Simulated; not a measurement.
# Pb2Se2Cl6, r2SCAN: a self-consistent calculation at fixed positions

Program: an electronic-structure code (development build), plane waves with its own PAW datasets. The cell is a known structure type with other elements put in, then strained and with its atoms displaced. It was generated, and needn't be a real material.

## Input

Lengths are in Å, energies in eV and positions fractional. Keys for the starting density, mixing and convergence are left out.

```yaml
crystal:
  lattice:
    - [5.530915, 0.03914, 0.096486]
    - [0.047495, 6.515927, 0.033236]
    - [-2.164836, 0.022058, 7.465962]
  atoms:
    - { symbol: Pb, position: [0.646389, 0.271382, 0.318103] }
    - { symbol: Pb, position: [0.397419, 0.77212, 0.720676] }
    - { symbol: Se, position: [0.121192, 0.753338, 0.185984] }
    - { symbol: Se, position: [0.979203, 0.258219, 0.856264] }
    - { symbol: Cl, position: [0.682769, 0.761791, 0.128062] }
    - { symbol: Cl, position: [0.303339, 0.263606, 0.87887] }
    - { symbol: Cl, position: [0.210223, 0.544415, 0.33054] }
    - { symbol: Cl, position: [0.840206, 0.026688, 0.65873] }
    - { symbol: Cl, position: [0.838959, 0.499664, 0.687514] }
    - { symbol: Cl, position: [0.216892, 0.974622, 0.33559] }
kpoints:
  mp_grid: { grid: [4, 3, 3], shift: [0.0, 0.0, 0.5] }
magnetization:
  spin_polarized: false
scf:
  occupations: { method: fermi_dirac }
  lower_state_search: "off"
hamiltonian:
  pseudopotentials: { kind: paw }
  xc: r2scan
basis:
  ecutwfc: 500
```

## Result

- Free energy: -41288.7118 eV per cell, -4128.8712 eV per atom (its zero depends on the PAW datasets)
- Energy extrapolated to zero smearing: -41288.6321 eV per cell
- Valence electrons: 102
- k-points at the start of the run: 19
- Spin: not polarised

Electrons near each atom are the smooth valence density's integral over a sphere (radii in Å: Pb 1.40, Se 1.40, Cl 1.28). The spheres may overlap, only waves up to 11 Å⁻¹ are summed, and the values aren't ionic charges.

| Atom | Electrons |
|---|---|
| Pb 1 | 11.84 |
| Pb 2 | 11.81 |
| Se 3 | 16.69 |
| Se 4 | 16.40 |
| Cl 5 | 6.26 |
| Cl 6 | 6.90 |
| Cl 7 | 6.98 |
| Cl 8 | 6.35 |
| Cl 9 | 6.42 |
| Cl 10 | 6.68 |

Long-wave Fourier components of the smooth valence density, as its integral over the cell times exp(-iG·r), in electrons:

| h k l | d, Å | Re | Im |
|---|---|---|---|
| 0 0 1 | 7.502 | 4.47 | -1.10 |
| 0 1 0 | 6.515 | -0.32 | 1.75 |
| 1 0 0 | 5.338 | 12.5 | -6.82 |
| 1 0 -1 | 5.014 | 15.6 | -6.66 |
| 0 1 1 | 4.943 | 12.3 | -0.49 |
| 0 1 -1 | 4.895 | -14.5 | -2.09 |
| 1 1 0 | 4.163 | 16.6 | -7.34 |
| 1 -1 0 | 4.096 | -18.3 | 4.09 |
| 1 1 -1 | 3.991 | -36.8 | 6.27 |
| 1 -1 -1 | 3.956 | 34.9 | -0.75 |
| 1 0 1 | 3.895 | 3.82 | -1.68 |
| 0 0 2 | 3.751 | -34.9 | 6.79 |
| 1 0 -2 | 3.535 | -8.50 | 3.26 |
| 1 1 1 | 3.368 | 19.5 | -14.7 |

This state isn't known to be the ground state.
